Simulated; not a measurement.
# Hg8O4Cl4, a composed functional: a self-consistent calculation at fixed positions

Program: an electronic-structure code (development build), plane waves with its own PAW datasets. The cell is a slab in vacuum. It was generated, and needn't be a real material.

## Input

Lengths are in Å, energies in eV and positions fractional. Keys for the starting density, mixing and convergence are left out.

```yaml
crystal:
  lattice:
    - [5.803208, 0.0, 0.0]
    - [-3.310779, 9.770026, 0.0]
    - [0.0, 0.0, 21.4030926]
  atoms:
    - { symbol: Hg, position: [0.438182, 0.01629, 0.39713887] }
    - { symbol: Hg, position: [0.789687, 0.63238, 0.52234967] }
    - { symbol: Hg, position: [0.491865, 0.34973, 0.45866153] }
    - { symbol: Hg, position: [0.067624, 0.929042, 0.58726857] }
    - { symbol: Hg, position: [0.976242, 0.190638, 0.4686747] }
    - { symbol: Hg, position: [0.111357, 0.469496, 0.44132533] }
    - { symbol: Hg, position: [0.558965, 0.067474, 0.57057166] }
    - { symbol: Hg, position: [0.430522, 0.804966, 0.60286113] }
    - { symbol: O, position: [0.945165, 0.127063, 0.56862693] }
    - { symbol: O, position: [0.77449, 0.74278, 0.59019516] }
    - { symbol: O, position: [0.603651, 0.15445, 0.4668125] }
    - { symbol: O, position: [0.773448, 0.520115, 0.4493846] }
    - { symbol: Cl, position: [0.348995, 0.709205, 0.45662707] }
    - { symbol: Cl, position: [0.953871, 0.932455, 0.46308418] }
    - { symbol: Cl, position: [0.188781, 0.55208, 0.58248371] }
    - { symbol: Cl, position: [0.5932, 0.334796, 0.58620286] }
kpoints:
  mp_grid: { grid: [4, 2, 1], shift: [0.0, 0.5, 0.0] }
magnetization:
  spin_polarized: false
scf:
  occupations: { method: fermi_dirac }
  lower_state_search: "off"
hamiltonian:
  pseudopotentials: { kind: paw }
  xc: { exchange: rpbe, correlation: lda }
efield:
  axis: 3
  dipole_correction: true
basis:
  ecutwfc: 420
```

## Result

- Free energy: -118087.0081 eV per cell, -7380.4380 eV per atom (its zero depends on the PAW datasets)
- Energy extrapolated to zero smearing: -118086.8934 eV per cell
- Valence electrons: 212
- k-points at the start of the run: 4
- Spin: not polarised

Electrons near each atom are the smooth valence density's integral over a sphere (radii in Å: Hg 1.40, O 0.95, Cl 1.28). The spheres may overlap, only waves up to 11 Å⁻¹ are summed, and the values aren't ionic charges.

| Atom | Electrons |
|---|---|
| Hg 1 | 18.47 |
| Hg 2 | 19.04 |
| Hg 3 | 18.68 |
| Hg 4 | 18.58 |
| Hg 5 | 18.67 |
| Hg 6 | 18.58 |
| Hg 7 | 18.62 |
| Hg 8 | 18.53 |
| O 9 | 5.52 |
| O 10 | 5.72 |
| O 11 | 5.64 |
| O 12 | 5.75 |
| Cl 13 | 6.24 |
| Cl 14 | 6.23 |
| Cl 15 | 6.19 |
| Cl 16 | 6.16 |

Long-wave Fourier components of the smooth valence density, as its integral over the cell times exp(-iG·r), in electrons:

| h k l | d, Å | Re | Im |
|---|---|---|---|
| 0 0 1 | 21.403 | -190 | 11.7 |
| 0 0 2 | 10.701 | 133 | -16.7 |
| 0 1 0 | 9.770 | 19.9 | -3.30 |
| 0 1 1 | 8.888 | -34.3 | 18.1 |
| 0 1 -1 | 8.888 | 7.67 | -5.83 |
| 0 1 2 | 7.215 | 31.9 | -35.5 |
| 0 1 -2 | 7.215 | -38.5 | 9.44 |
| 0 0 3 | 7.134 | -60.1 | 11.2 |
| 0 1 3 | 5.762 | -17.0 | 49.3 |
| 0 1 -3 | 5.762 | 61.2 | -9.95 |
| 1 -1 0 | 5.623 | -19.5 | -8.61 |
| 1 0 0 | 5.496 | -12.4 | 3.56 |
| 1 -1 1 | 5.439 | 14.1 | 12.4 |
| 1 -1 -1 | 5.439 | 14.2 | 3.31 |

This state isn't known to be the ground state.
